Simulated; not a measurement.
# Au4Be4, a composed functional: a self-consistent calculation at fixed positions

Program: an electronic-structure code (development build), plane waves with its own PAW datasets. The cell matches entry 1510595 of the Crystallography Open Database, at 1.030 times its volume per atom.

## Input

Lengths are in Å, energies in eV and positions fractional. Keys for the starting density, mixing and convergence are left out.

```yaml
crystal:
  lattice:
    - [4.713605, 0.0, 0.0]
    - [0.0, 4.713605, 0.0]
    - [0.0, 0.0, 4.713605]
  atoms:
    - { symbol: Au, position: [0.15, 0.15, 0.15] }
    - { symbol: Au, position: [0.35, 0.85, 0.65] }
    - { symbol: Au, position: [0.65, 0.35, 0.85] }
    - { symbol: Au, position: [0.85, 0.65, 0.35] }
    - { symbol: Be, position: [0.844, 0.844, 0.844] }
    - { symbol: Be, position: [0.656, 0.156, 0.344] }
    - { symbol: Be, position: [0.344, 0.656, 0.156] }
    - { symbol: Be, position: [0.156, 0.344, 0.656] }
kpoints:
  mp_grid: { grid: [2, 2, 2], shift: [0, 0, 0] }
magnetization:
  spin_polarized: false
scf:
  occupations: { method: gaussian, width: 0.1079 }
hamiltonian:
  pseudopotentials: { kind: paw }
  xc:
    exchange: pbe
    correlation: pbe
    exx: { coeff: 0.451, omega: 0.119 }
basis:
  ecutwfc: 420
```

## Result

The hybrid ran on the mesh above. Its free energy and density were then corrected to a 4×4×4 mesh, by adding the change that a PBE run showed between the two meshes.

- Free energy: -52991.6599 eV per cell, -6623.9575 eV per atom (its zero depends on the PAW datasets)
- Valence electrons: 84
- k-points at the start of the run: 4
- Spin: not polarised

Electrons near each atom are the smooth valence density's integral over a sphere (radii in Å: Au 1.40, Be 1.31). The spheres may overlap, only waves up to 11 Å⁻¹ are summed, and the values aren't ionic charges.

| Atom | Electrons |
|---|---|
| Au 1 | 18.07 |
| Au 2 | 18.07 |
| Au 3 | 18.07 |
| Au 4 | 18.07 |
| Be 5 | 1.90 |
| Be 6 | 1.90 |
| Be 7 | 1.90 |
| Be 8 | 1.90 |

Long-wave Fourier components of the smooth valence density, as its integral over the cell times exp(-iG·r), in electrons:

| h k l | d, Å | Re | Im |
|---|---|---|---|
| 0 1 1 | 3.333 | 0.00 | -23.0 |
| 0 1 -1 | 3.333 | 0.00 | -23.0 |
| 1 0 1 | 3.333 | 0.00 | -23.0 |
| 1 0 -1 | 3.333 | 0.00 | 23.0 |
| 1 1 0 | 3.333 | 0.00 | -23.0 |
| 1 -1 0 | 3.333 | 0.00 | -23.0 |
| 1 1 1 | 2.721 | 8.89 | 21.7 |
| 1 1 -1 | 2.721 | 8.89 | -21.7 |
| 1 -1 1 | 2.721 | 8.89 | -21.7 |
| 1 -1 -1 | 2.721 | 8.89 | 21.7 |
| 0 0 2 | 2.357 | -11.4 | 0.00 |
| 0 2 0 | 2.357 | -11.4 | 0.00 |
| 2 0 0 | 2.357 | -11.4 | 0.00 |
| 0 1 2 | 2.108 | 0.00 | -17.0 |

This state isn't known to be the ground state.
